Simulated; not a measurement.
# Zn18O17P, r2SCAN: a self-consistent calculation at fixed positions

Program: an electronic-structure code (development build), plane waves with its own PAW datasets. The cell is a crystal's, with a point defect. It was generated, and needn't be a real material.

## Input

Lengths are in Å, energies in eV and positions fractional. Keys for the starting density, mixing and convergence are left out.

```yaml
crystal:
  lattice:
    - [9.86826447, 0.0, 0.0]
    - [-4.93413223, 8.54616772, 0.0]
    - [0.0, 0.0, 5.31241571]
  atoms:
    - { symbol: Zn, position: [0.111111111, 0.888888889, 0.0] }
    - { symbol: Zn, position: [0.111111111, 0.222222222, 0.0] }
    - { symbol: Zn, position: [0.111111111, 0.555555556, 0.0] }
    - { symbol: Zn, position: [0.444444444, 0.888888889, 0.0] }
    - { symbol: Zn, position: [0.444444444, 0.222222222, 0.0] }
    - { symbol: Zn, position: [0.444444444, 0.555555556, 0.0] }
    - { symbol: Zn, position: [0.777777778, 0.888888889, 0.0] }
    - { symbol: Zn, position: [0.777777778, 0.222222222, 0.0] }
    - { symbol: Zn, position: [0.777777778, 0.555555556, 0.0] }
    - { symbol: Zn, position: [0.222222222, 0.777777778, 0.5] }
    - { symbol: Zn, position: [0.222222222, 0.111111111, 0.5] }
    - { symbol: Zn, position: [0.222222222, 0.444444444, 0.5] }
    - { symbol: Zn, position: [0.555555556, 0.777777778, 0.5] }
    - { symbol: Zn, position: [0.555555556, 0.111111111, 0.5] }
    - { symbol: Zn, position: [0.555555556, 0.444444444, 0.5] }
    - { symbol: Zn, position: [0.888888889, 0.777777778, 0.5] }
    - { symbol: Zn, position: [0.888888889, 0.111111111, 0.5] }
    - { symbol: Zn, position: [0.888888889, 0.444444444, 0.5] }
    - { symbol: O, position: [0.111111111, 0.888888889, 0.379] }
    - { symbol: O, position: [0.111111111, 0.222222222, 0.379] }
    - { symbol: O, position: [0.111111111, 0.555555556, 0.379] }
    - { symbol: O, position: [0.444444444, 0.888888889, 0.379] }
    - { symbol: O, position: [0.444444444, 0.222222222, 0.379] }
    - { symbol: O, position: [0.444444444, 0.555555556, 0.379] }
    - { symbol: O, position: [0.777777778, 0.888888889, 0.379] }
    - { symbol: O, position: [0.777777778, 0.222222222, 0.379] }
    - { symbol: O, position: [0.777777778, 0.555555556, 0.379] }
    - { symbol: O, position: [0.222222222, 0.777777778, 0.879] }
    - { symbol: O, position: [0.222222222, 0.111111111, 0.879] }
    - { symbol: O, position: [0.222222222, 0.444444444, 0.879] }
    - { symbol: O, position: [0.555555556, 0.777777778, 0.879] }
    - { symbol: O, position: [0.555555556, 0.111111111, 0.879] }
    - { symbol: O, position: [0.555555556, 0.444444444, 0.879] }
    - { symbol: O, position: [0.888888889, 0.777777778, 0.879] }
    - { symbol: O, position: [0.888888889, 0.111111111, 0.879] }
    - { symbol: P, position: [0.888888889, 0.444444444, 0.879], spin: 1.0 }
kpoints:
  mp_grid: { grid: [2, 2, 4], shift: [0.0, 0.0, 0.5] }
magnetization:
  spin_polarized: true
scf:
  occupations: { method: gaussian, width: 0.0344 }
hamiltonian:
  pseudopotentials: { kind: paw }
  xc: r2scan
basis:
  ecutwfc: 500
```

## Result

- Free energy: -70294.6966 eV per cell, -1952.6305 eV per atom (its zero depends on the PAW datasets)
- Energy extrapolated to zero smearing: -70294.6942 eV per cell
- Valence electrons: 323
- k-points at the start of the run: 4
- Spin: collinear

Electrons near each atom are the smooth valence density's integral over a sphere (radii in Å: Zn 1.40, O 0.95, P 1.39). The spheres may overlap, only waves up to 11 Å⁻¹ are summed, and the values aren't ionic charges. The spin moments are the program's own, from other spheres that don't overlap.

| Atom | Electrons | Spin moment, μB |
|---|---|---|
| Zn 1 | 11.60 | 0.00 |
| Zn 2 | 11.60 | 0.00 |
| Zn 3 | 11.95 | 0.04 |
| Zn 4 | 11.61 | 0.01 |
| Zn 5 | 11.60 | 0.00 |
| Zn 6 | 11.61 | 0.01 |
| Zn 7 | 11.61 | 0.01 |
| Zn 8 | 11.95 | 0.04 |
| Zn 9 | 11.95 | 0.04 |
| Zn 10 | 11.60 | 0.00 |
| Zn 11 | 11.60 | 0.00 |
| Zn 12 | 11.60 | 0.00 |
| Zn 13 | 11.60 | 0.00 |
| Zn 14 | 11.60 | 0.00 |
| Zn 15 | 11.60 | 0.00 |
| Zn 16 | 11.60 | 0.00 |
| Zn 17 | 11.60 | 0.00 |
| Zn 18 | 11.94 | 0.04 |
| O 19 | 5.72 | 0.00 |
| O 20 | 5.72 | 0.00 |
| O 21 | 5.72 | 0.06 |
| O 22 | 5.72 | 0.01 |
| O 23 | 5.72 | 0.00 |
| O 24 | 5.72 | 0.01 |
| O 25 | 5.72 | 0.01 |
| O 26 | 5.72 | 0.06 |
| O 27 | 5.72 | 0.06 |
| O 28 | 5.72 | 0.04 |
| O 29 | 5.72 | 0.01 |
| O 30 | 5.72 | 0.04 |
| O 31 | 5.72 | 0.00 |
| O 32 | 5.72 | 0.04 |
| O 33 | 5.72 | 0.04 |
| O 34 | 5.72 | 0.04 |
| O 35 | 5.72 | 0.04 |
| P 36 | 5.86 | 0.14 |

Long-wave Fourier components of the smooth valence density, as its integral over the cell times exp(-iG·r), in electrons:

| h k l | d, Å | Re | Im |
|---|---|---|---|
| 1 -1 0 | 8.546 | 1.24 | 0.44 |
| 0 1 0 | 8.546 | 1.24 | 0.44 |
| 1 0 0 | 8.546 | -1.00 | -0.85 |
| 0 0 1 | 5.312 | -1.30 | -1.17 |
| 1 -2 0 | 4.934 | -1.84 | 0.00 |
| 2 -1 0 | 4.934 | 0.92 | 1.59 |
| 1 1 0 | 4.934 | 0.92 | 1.59 |
| 0 1 1 | 4.512 | 0.87 | 1.72 |
| 0 1 -1 | 4.512 | 1.80 | -0.78 |
| 1 0 1 | 4.512 | -0.23 | -1.95 |
| 1 0 -1 | 4.512 | -1.92 | 0.10 |
| 1 -1 1 | 4.512 | 0.87 | 1.72 |
| 1 -1 -1 | 4.512 | 1.80 | -0.78 |
| 2 -2 0 | 4.273 | -1.61 | -1.26 |

This state isn't known to be the ground state.
